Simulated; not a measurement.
# VAs, PBEsol: a self-consistent calculation at fixed positions

Program: an electronic-structure code (development build), plane waves with its own PAW datasets. The cell is a known structure type with other elements put in, at an estimated volume. It was generated, and needn't be a real material.

## Input

Lengths are in Å, energies in eV and positions fractional. Keys for the starting density, mixing and convergence are left out.

```yaml
crystal:
  lattice:
    - [0.0, 2.86714675, 2.86714675]
    - [2.86714675, 0.0, 2.86714675]
    - [2.86714675, 2.86714675, 0.0]
  atoms:
    - { symbol: V, position: [0.0, 0.0, 0.0], spin: 2.0 }
    - { symbol: As, position: [0.25, 0.25, 0.25] }
kpoints:
  mp_grid: { grid: [5, 5, 5], shift: [0.0, 0.0, 0.0] }
magnetization:
  spin_polarized: true
scf:
  occupations: { method: fermi_dirac, width: 0.0485 }
hamiltonian:
  pseudopotentials: { kind: paw }
  xc: pbesol
basis:
  ecutwfc: 420
```

## Result

- Free energy: -7697.7530 eV per cell, -3848.8765 eV per atom (its zero depends on the PAW datasets)
- Energy extrapolated to zero smearing: -7697.7488 eV per cell
- Valence electrons: 28
- k-points at the start of the run: 10
- Spin: collinear
- Total spin moment of the cell: about 2.0 μB

Electrons near each atom are the smooth valence density's integral over a sphere (radii in Å: V 1.40, As 1.40). The spheres may overlap, only waves up to 11 Å⁻¹ are summed, and the values aren't ionic charges. The spin moments are the program's own, from other spheres that don't overlap.

| Atom | Electrons | Spin moment, μB |
|---|---|---|
| V 1 | 12.02 | 1.81 |
| As 2 | 14.28 | -0.14 |

Long-wave Fourier components of the smooth valence density, as its integral over the cell times exp(-iG·r), in electrons:

| h k l | d, Å | Re | Im |
|---|---|---|---|
| 0 0 1 | 3.311 | 8.83 | -10.7 |
| 0 1 0 | 3.311 | 8.83 | -10.7 |
| 1 0 0 | 3.311 | 8.83 | -10.7 |
| 1 1 1 | 3.311 | 8.83 | 10.7 |
| 0 1 1 | 2.867 | -1.71 | 0.00 |
| 1 0 1 | 2.867 | -1.71 | 0.00 |
| 1 1 0 | 2.867 | -1.71 | 0.00 |
| 0 1 -1 | 2.027 | 13.1 | 0.00 |
| 1 0 -1 | 2.027 | 13.1 | 0.00 |
| 1 1 2 | 2.027 | 13.1 | 0.00 |
| 1 2 1 | 2.027 | 13.1 | 0.00 |
| 1 -1 0 | 2.027 | 13.1 | 0.00 |
| 2 1 1 | 2.027 | 13.1 | 0.00 |
| 0 1 2 | 1.729 | 4.75 | 6.00 |

This state isn't known to be the ground state.
